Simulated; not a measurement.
# CuO6TeBa2, PBE +U: a self-consistent calculation at fixed positions

Program: an electronic-structure code (development build), plane waves with its own PAW datasets. The cell is strained, with displaced atoms. It was generated, and needn't be a real material.

## Input

Lengths are in Å, energies in eV and positions fractional. Keys for the starting density, mixing and convergence are left out.

```yaml
crystal:
  lattice:
    - [-0.00159, 5.554665, -0.00758]
    - [5.522537, -0.00159, 0.008369]
    - [2.754004, 2.782396, -4.260853]
  atoms:
    - { symbol: Cu, position: [0.999633, 0.000409, 0.005396], spin: 4.52 }
    - { symbol: O, position: [0.249315, 0.249777, 0.997448] }
    - { symbol: O, position: [0.261509, 0.750397, 1.8e-05] }
    - { symbol: O, position: [0.767759, 0.730986, 0.988243] }
    - { symbol: O, position: [0.747365, 0.235363, 0.010749] }
    - { symbol: Te, position: [0.502005, 0.515406, 0.980733] }
    - { symbol: O, position: [0.269212, 0.280702, 0.447163] }
    - { symbol: O, position: [0.706891, 0.726134, 0.574504] }
    - { symbol: Ba, position: [0.744815, 0.233284, 0.518612] }
    - { symbol: Ba, position: [0.256234, 0.768035, 0.501977] }
kpoints:
  mp_grid: { grid: [4, 4, 4], shift: [0.5, 0.0, 0.5] }
magnetization:
  spin_polarized: true
scf:
  occupations: { method: fermi_dirac, width: 0.072 }
  lower_state_search: "off"
hamiltonian:
  pseudopotentials: { kind: paw }
  xc: pbe
  hubbard:
    projectors: atomic
    sites: [{ species: Cu, l: d, u: 2.08, j: 0.71 }]
basis:
  ecutwfc: 420
```

## Result

- Free energy: -28909.9624 eV per cell, -2890.9962 eV per atom (its zero depends on the PAW datasets)
- Valence electrons: 91
- Spin: collinear
- Total spin moment of the cell: about -1.0 μB

Electrons near each atom are the smooth valence density's integral over a sphere (radii in Å: Cu 1.40, O 0.95, Te 1.40, Ba 1.40). The spheres may overlap, only waves up to 11 Å⁻¹ are summed, and the values aren't ionic charges. The spin moments are the program's own, from other spheres that don't overlap.

| Atom | Electrons | Spin moment, μB |
|---|---|---|
| Cu 1 | 18.89 | -0.58 |
| O 2 | 5.75 | -0.06 |
| O 3 | 5.81 | -0.04 |
| O 4 | 5.76 | -0.06 |
| O 5 | 5.70 | -0.08 |
| Te 6 | 15.68 | -0.01 |
| O 7 | 5.70 | -0.06 |
| O 8 | 5.91 | -0.03 |
| Ba 9 | 7.45 | 0.00 |
| Ba 10 | 7.45 | 0.00 |

Eigenvalues of the Hubbard occupation matrices (spin up; spin down):

- Cu 1 3d: 0.55 0.96 1.00 1.00 1.00; 0.98 0.99 1.00 1.00 1.00

Long-wave Fourier components of the smooth valence density, as its integral over the cell times exp(-iG·r), in electrons:

| h k l | d, Å | Re | Im |
|---|---|---|---|
| 1 0 1 | 4.659 | 2.40 | -1.76 |
| 1 0 0 | 4.648 | 2.14 | -0.01 |
| 0 1 0 | 4.641 | 3.95 | 1.09 |
| 0 1 1 | 4.628 | 0.60 | -0.70 |
| 0 0 1 | 4.261 | 27.9 | 2.34 |
| 1 -1 0 | 3.917 | 26.7 | 1.58 |
| 1 1 1 | 3.915 | 26.9 | -0.54 |
| 1 -1 1 | 2.890 | 20.9 | 1.10 |
| 1 1 0 | 2.883 | 20.9 | -1.37 |
| 1 1 2 | 2.883 | 21.2 | -1.30 |
| 1 -1 -1 | 2.878 | 21.1 | -1.71 |
| 2 0 1 | 2.777 | 19.8 | 2.02 |
| 0 2 1 | 2.761 | 19.8 | -4.42 |
| 1 0 2 | 2.532 | 10.6 | -3.00 |

This state isn't known to be the ground state.
